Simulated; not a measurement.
# Ti8Ga8, a composed functional: a self-consistent calculation at fixed positions

Program: an electronic-structure code (development build), plane waves with its own PAW datasets. The cell is a known structure type with other elements put in, at an estimated volume. It was generated, and needn't be a real material.

## Input

Lengths are in Å, energies in eV and positions fractional. Keys for the starting density, mixing and convergence are left out.

```yaml
crystal:
  lattice:
    - [3.755136, 6.738071, 0.0]
    - [0.0, 6.738071, 5.161495]
    - [3.755136, 0.0, 5.161495]
  atoms:
    - { symbol: Ti, position: [0.25, 0.25, 0.75], spin: 1.0 }
    - { symbol: Ti, position: [0.75, 0.75, 0.25], spin: -1.0 }
    - { symbol: Ti, position: [0.25, 0.25, 0.25], spin: 1.0 }
    - { symbol: Ti, position: [0.75, 0.75, 0.75], spin: -1.0 }
    - { symbol: Ga, position: [0.0705, 0.6955, 0.9295], spin: 0.0 }
    - { symbol: Ga, position: [0.5705, 0.1955, 0.4295], spin: 0.0 }
    - { symbol: Ga, position: [0.3045, 0.9295, 0.6955], spin: 0.0 }
    - { symbol: Ga, position: [0.8045, 0.4295, 0.1955], spin: 0.0 }
    - { symbol: Ga, position: [0.355, 0.933, 0.145], spin: 0.0 }
    - { symbol: Ga, position: [0.855, 0.433, 0.645], spin: 0.0 }
    - { symbol: Ga, position: [0.067, 0.645, 0.433], spin: 0.0 }
    - { symbol: Ga, position: [0.567, 0.145, 0.933], spin: 0.0 }
    - { symbol: Ti, position: [0.0, 0.0, 0.5], spin: 1.0 }
    - { symbol: Ti, position: [0.5, 0.5, 0.0], spin: -1.0 }
    - { symbol: Ti, position: [0.0, 0.0, 0.0], spin: 1.0 }
    - { symbol: Ti, position: [0.5, 0.5, 0.5], spin: -1.0 }
kpoints:
  mp_grid: { grid: [3, 3, 3], shift: [0.0, 0.0, 0.0] }
magnetization:
  spin_polarized: true
scf:
  occupations: { method: fermi_dirac, width: 0.0303 }
hamiltonian:
  pseudopotentials: { kind: paw }
  xc: { exchange: { rpw86: 0.81, rpbe: 0.19 }, correlation: lyp }
basis:
  ecutwfc: 420
```

## Result

- Free energy: -50613.0675 eV per cell, -3163.3167 eV per atom (its zero depends on the PAW datasets)
- Energy extrapolated to zero smearing: -50613.0338 eV per cell
- Valence electrons: 200
- k-points at the start of the run: 14
- Spin: collinear, with every site's spin moment under 0.01 μB

Electrons near each atom are the smooth valence density's integral over a sphere (radii in Å: Ti 1.40, Ga 1.40). The spheres may overlap, only waves up to 11 Å⁻¹ are summed, and the values aren't ionic charges.

| Atom | Electrons |
|---|---|
| Ti 1 | 11.31 |
| Ti 2 | 11.31 |
| Ti 3 | 10.95 |
| Ti 4 | 10.95 |
| Ga 5 | 12.44 |
| Ga 6 | 12.44 |
| Ga 7 | 12.44 |
| Ga 8 | 12.44 |
| Ga 9 | 12.46 |
| Ga 10 | 12.46 |
| Ga 11 | 12.46 |
| Ga 12 | 12.46 |
| Ti 13 | 11.00 |
| Ti 14 | 11.00 |
| Ti 15 | 10.97 |
| Ti 16 | 10.97 |

Long-wave Fourier components of the smooth valence density, as its integral over the cell times exp(-iG·r), in electrons:

| h k l | d, Å | Re | Im |
|---|---|---|---|
| 1 1 0 | 6.738 | -6.54 | 0.00 |
| 0 1 1 | 5.162 | 7.99 | 10.8 |
| 1 0 -1 | 4.098 | -11.9 | -7.70 |
| 1 2 1 | 4.098 | -11.9 | 7.70 |
| 1 0 1 | 3.755 | 0.10 | 0.00 |
| 2 2 0 | 3.369 | -8.60 | 0.00 |
| 0 1 -1 | 3.280 | 12.8 | 0.00 |
| 2 1 1 | 3.280 | 12.8 | 0.00 |
| 1 1 2 | 3.037 | 0.80 | 43.5 |
| 1 -1 0 | 3.037 | 0.80 | -43.5 |
| 2 1 -1 | 2.821 | -3.12 | 9.52 |
| 2 3 1 | 2.821 | -3.12 | -9.52 |
| 0 0 2 | 2.768 | 4.72 | -1.39 |
| 0 2 0 | 2.768 | 4.72 | -1.39 |

This state isn't known to be the ground state.
